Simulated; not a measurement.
# PtSe, Hartree-Fock: a self-consistent calculation at fixed positions

Program: an electronic-structure code (development build), plane waves with its own PAW datasets. The cell is a known structure type with other elements put in, then strained and with its atoms displaced. It was generated, and needn't be a real material.

## Input

Lengths are in Å, energies in eV and positions fractional. Keys for the starting density, mixing and convergence are left out.

```yaml
crystal:
  lattice:
    - [-0.009729, 2.951344, 2.925625]
    - [2.870261, 0.047321, 2.868575]
    - [2.857335, 2.881368, 0.060247]
  atoms:
    - { symbol: Pt, position: [0.993238, 0.03321, 0.992508] }
    - { symbol: Se, position: [0.293788, 0.207229, 0.287944] }
kpoints:
  mp_grid: { grid: [3, 3, 3], shift: [0, 0, 0] }
magnetization:
  spin_polarized: false
scf:
  occupations: { method: fermi_dirac }
hamiltonian:
  pseudopotentials: { kind: paw }
  xc: hf
basis:
  ecutwfc: 420
```

## Result

The hybrid ran on the mesh above. Its free energy and density were then corrected to a 5×6×6 mesh, by adding the change that a PBE run showed between the two meshes.

- Free energy: -17819.1873 eV per cell, -8909.5937 eV per atom (its zero depends on the PAW datasets)
- Valence electrons: 34
- k-points at the start of the run: 14
- Spin: not polarised

Electrons near each atom are the smooth valence density's integral over a sphere (radii in Å: Pt 1.40, Se 1.40). The spheres may overlap, only waves up to 11 Å⁻¹ are summed, and the values aren't ionic charges.

| Atom | Electrons |
|---|---|
| Pt 1 | 17.13 |
| Se 2 | 15.16 |

Long-wave Fourier components of the smooth valence density, as its integral over the cell times exp(-iG·r), in electrons:

| h k l | d, Å | Re | Im |
|---|---|---|---|
| 1 0 0 | 3.373 | 8.90 | -10.6 |
| 1 1 1 | 3.358 | 14.7 | 9.74 |
| 0 1 0 | 3.285 | 14.5 | -13.4 |
| 0 0 1 | 3.266 | 9.07 | -10.4 |
| 1 0 1 | 2.891 | 1.36 | 6.17 |
| 0 1 1 | 2.869 | -0.10 | -1.94 |
| 1 1 0 | 2.865 | -0.19 | -1.67 |
| 2 1 1 | 2.078 | 13.8 | -4.48 |
| 1 -1 0 | 2.044 | 13.2 | -2.43 |
| 1 2 1 | 2.029 | 14.1 | -1.90 |
| 1 1 2 | 2.028 | 13.5 | -4.09 |
| 1 0 -1 | 2.026 | 14.5 | -0.32 |
| 0 1 -1 | 1.995 | 13.0 | 2.12 |
| 2 0 1 | 1.764 | 9.76 | 5.45 |

This state isn't known to be the ground state.
